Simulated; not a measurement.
# EuRhAl4Si2Zn4Pd4, PBE: a self-consistent calculation at fixed positions

Program: an electronic-structure code (development build), plane waves with its own PAW datasets. The cell is a stack of two films. It was generated, and needn't be a real material.

## Input

Lengths are in Å, energies in eV and positions fractional. Keys for the starting density, mixing and convergence are left out.

```yaml
crystal:
  lattice:
    - [4.03148, 0.038323, 0.06883]
    - [0.038323, 4.201347, -0.010099]
    - [0.258745, -0.037963, 15.781146]
  atoms:
    - { symbol: Eu, position: [0.3549, 0.668788, 0.412937] }
    - { symbol: Rh, position: [0.364149, 0.674502, 0.139563] }
    - { symbol: Al, position: [0.353317, 0.176648, 0.231728] }
    - { symbol: Al, position: [0.857404, 0.677251, 0.233693] }
    - { symbol: Al, position: [0.352881, 0.179442, 0.050305] }
    - { symbol: Al, position: [0.850796, 0.676283, 0.048017] }
    - { symbol: Si, position: [0.854113, 0.170686, 0.336894] }
    - { symbol: Si, position: [0.842759, 0.173273, 0.493068] }
    - { symbol: Zn, position: [0.413164, 0.400144, 0.621635] }
    - { symbol: Zn, position: [0.415195, 0.405874, 0.835557] }
    - { symbol: Zn, position: [0.915989, 0.907099, 0.624771] }
    - { symbol: Zn, position: [0.912611, 0.911492, 0.835998] }
    - { symbol: Pd, position: [0.413933, 0.902053, 0.72827] }
    - { symbol: Pd, position: [0.41114, 0.90929, 0.939905] }
    - { symbol: Pd, position: [0.92154, 0.404276, 0.729249] }
    - { symbol: Pd, position: [0.905085, 0.401613, 0.941997] }
kpoints:
  mp_grid: { grid: [5, 4, 2], shift: [0.5, 0.5, 0.0] }
magnetization:
  spin_polarized: false
scf:
  occupations: { method: fermi_dirac }
  lower_state_search: "off"
hamiltonian:
  pseudopotentials: { kind: paw }
  xc: pbe
basis:
  ecutwfc: 420
```

## Result

- Free energy: -59758.0318 eV per cell, -3734.8770 eV per atom (its zero depends on the PAW datasets)
- Energy extrapolated to zero smearing: -59757.5398 eV per cell
- Valence electrons: 174
- k-points at the start of the run: 20
- Spin: not polarised

Electrons near each atom are the smooth valence density's integral over a sphere (radii in Å: Eu 1.40, Rh 1.40, Al 1.40, Si 1.40, Zn 1.40, Pd 1.40). The spheres may overlap, only waves up to 11 Å⁻¹ are summed, and the values aren't ionic charges.

| Atom | Electrons |
|---|---|
| Eu 1 | 14.73 |
| Rh 2 | 16.67 |
| Al 3 | 2.22 |
| Al 4 | 2.23 |
| Al 5 | 2.77 |
| Al 6 | 2.96 |
| Si 7 | 3.42 |
| Si 8 | 3.23 |
| Zn 9 | 11.18 |
| Zn 10 | 11.44 |
| Zn 11 | 11.34 |
| Zn 12 | 11.45 |
| Pd 13 | 17.43 |
| Pd 14 | 17.62 |
| Pd 15 | 17.44 |
| Pd 16 | 17.64 |

Long-wave Fourier components of the smooth valence density, as its integral over the cell times exp(-iG·r), in electrons:

| h k l | d, Å | Re | Im |
|---|---|---|---|
| 0 0 1 | 15.774 | 20.2 | 52.4 |
| 0 0 2 | 7.887 | -12.6 | 8.68 |
| 0 0 3 | 5.258 | 8.40 | -5.27 |
| 0 1 0 | 4.201 | -9.42 | 17.7 |
| 0 1 -1 | 4.065 | -13.2 | -6.60 |
| 0 1 1 | 4.054 | 13.2 | 8.19 |
| 1 0 0 | 4.029 | -13.5 | -16.2 |
| 0 0 4 | 3.944 | -18.6 | 36.8 |
| 1 0 1 | 3.936 | -11.7 | 9.52 |
| 1 0 -1 | 3.873 | 9.36 | -9.21 |
| 0 1 -2 | 3.716 | -5.15 | -0.87 |
| 0 1 2 | 3.700 | 2.60 | 2.74 |
| 1 0 2 | 3.638 | -5.10 | 1.66 |
| 1 0 -2 | 3.540 | 1.42 | -3.17 |

This state isn't known to be the ground state.
